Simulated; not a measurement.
# Li2, r2SCAN: a self-consistent calculation at fixed positions

Program: an electronic-structure code (development build), plane waves with its own PAW datasets. The system is an isolated atom, molecule or cluster in a periodic box.

## Input

Lengths are in Å, energies in eV and positions fractional. Keys for the starting density, mixing and convergence are left out.

```yaml
crystal:
  lattice:
    - [8.595595, 0.0, 0.0]
    - [0.0, 9.867852, 0.0]
    - [0.0, 0.0, 11.726959]
  atoms:
    - { symbol: Li, position: [0.42166, 0.627777, 0.36193] }
    - { symbol: Li, position: [0.43429, 0.668705, 0.15974] }
kpoints:
  mp_grid: { grid: [1, 1, 1], shift: [0.0, 0.0, 0.0] }
magnetization:
  spin_polarized: false
scf:
  occupations: { method: fermi_dirac }
  lower_state_search: "off"
hamiltonian:
  pseudopotentials: { kind: paw }
  xc: r2scan
basis:
  ecutwfc: 500
```

## Result

- Free energy: -407.8566 eV per cell, -203.9283 eV per atom (its zero depends on the PAW datasets)
- Energy extrapolated to zero smearing: -407.8564 eV per cell
- Valence electrons: 6
- k-points at the start of the run: 1
- Spin: not polarised

Electrons near each atom are the smooth valence density's integral over a sphere (radii in Å: Li 1.40). The spheres may overlap, only waves up to 11 Å⁻¹ are summed, and the values aren't ionic charges.

| Atom | Electrons |
|---|---|
| Li 1 | 2.32 |
| Li 2 | 2.32 |

Long-wave Fourier components of the smooth valence density, as its integral over the cell times exp(-iG·r), in electrons:

| h k l | d, Å | Re | Im |
|---|---|---|---|
| 0 0 1 | 11.727 | -0.32 | -4.75 |
| 0 1 0 | 9.868 | -3.20 | 4.31 |
| 1 0 0 | 8.596 | -4.69 | -2.28 |
| 0 1 1 | 7.550 | 3.86 | 2.48 |
| 0 1 -1 | 7.550 | -3.03 | -2.59 |
| 1 0 1 | 6.933 | -1.60 | 3.96 |
| 1 0 -1 | 6.933 | 2.03 | -3.54 |
| 1 1 0 | 6.481 | 4.25 | -2.21 |
| 1 -1 0 | 6.481 | 0.90 | 4.74 |
| 0 0 2 | 5.864 | -1.96 | 0.27 |
| 1 1 1 | 5.673 | -2.19 | -3.60 |
| 1 1 -1 | 5.673 | 1.38 | 3.17 |
| 1 -1 1 | 5.673 | 3.55 | -0.93 |
| 1 -1 -1 | 5.673 | -4.04 | 0.48 |

This state isn't known to be the ground state.
